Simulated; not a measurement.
# PdCs2I6, PBE: a self-consistent calculation at fixed positions

Program: an electronic-structure code (development build), plane waves with its own PAW datasets. The cell is strained, with displaced atoms. It was generated, and needn't be a real material.

## Input

Lengths are in Å, energies in eV and positions fractional. Keys for the starting density, mixing and convergence are left out.

```yaml
crystal:
  lattice:
    - [0.125053, 5.466418, 5.57608]
    - [5.550229, 0.027883, 5.67325]
    - [5.55562, 5.568979, 0.022492]
  atoms:
    - { symbol: Pd, position: [0.997943, 0.008655, 0.997828] }
    - { symbol: Cs, position: [0.247838, 0.25069, 0.249195] }
    - { symbol: Cs, position: [0.748488, 0.754245, 0.74285] }
    - { symbol: I, position: [0.759112, 0.241042, 0.238811] }
    - { symbol: I, position: [0.234757, 0.763421, 0.243227] }
    - { symbol: I, position: [0.24193, 0.761019, 0.764924] }
    - { symbol: I, position: [0.756334, 0.240723, 0.766921] }
    - { symbol: I, position: [0.239768, 0.239172, 0.758222] }
    - { symbol: I, position: [0.764781, 0.76074, 0.232975] }
kpoints:
  mp_grid: { grid: [3, 3, 3], shift: [0.0, 0.0, 0.0] }
magnetization:
  spin_polarized: false
scf:
  occupations: { method: fermi_dirac }
  lower_state_search: "off"
hamiltonian:
  pseudopotentials: { kind: paw }
  xc: pbe
basis:
  ecutwfc: 420
```

## Result

- Free energy: -63398.5647 eV per cell, -7044.2850 eV per atom (its zero depends on the PAW datasets)
- Energy extrapolated to zero smearing: -63398.5261 eV per cell
- Valence electrons: 138
- k-points at the start of the run: 14
- Spin: not polarised

Electrons near each atom are the smooth valence density's integral over a sphere (radii in Å: Pd 1.40, Cs 1.40, I 1.40). The spheres may overlap, only waves up to 11 Å⁻¹ are summed, and the values aren't ionic charges.

| Atom | Electrons |
|---|---|
| Pd 1 | 17.42 |
| Cs 2 | 6.70 |
| Cs 3 | 6.70 |
| I 4 | 15.11 |
| I 5 | 15.10 |
| I 6 | 15.10 |
| I 7 | 15.11 |
| I 8 | 15.10 |
| I 9 | 15.09 |

Long-wave Fourier components of the smooth valence density, as its integral over the cell times exp(-iG·r), in electrons:

| h k l | d, Å | Re | Im |
|---|---|---|---|
| 1 1 1 | 6.459 | 23.1 | -0.51 |
| 0 0 1 | 6.424 | 22.9 | 0.17 |
| 0 1 0 | 6.413 | 22.3 | -0.90 |
| 1 0 0 | 6.266 | 22.0 | 0.22 |
| 1 1 0 | 5.612 | 32.0 | -0.05 |
| 1 0 1 | 5.502 | 31.8 | 0.02 |
| 0 1 1 | 5.488 | 31.8 | -0.72 |
| 1 2 1 | 3.967 | -1.45 | -1.48 |
| 0 1 -1 | 3.956 | -1.43 | -0.98 |
| 1 1 2 | 3.933 | -1.31 | 3.23 |
| 2 1 1 | 3.902 | -1.52 | -0.77 |
| 1 0 -1 | 3.882 | -1.50 | 2.13 |
| 1 -1 0 | 3.840 | -1.66 | -0.26 |
| 1 2 0 | 3.397 | 10.9 | -1.16 |

This state isn't known to be the ground state.
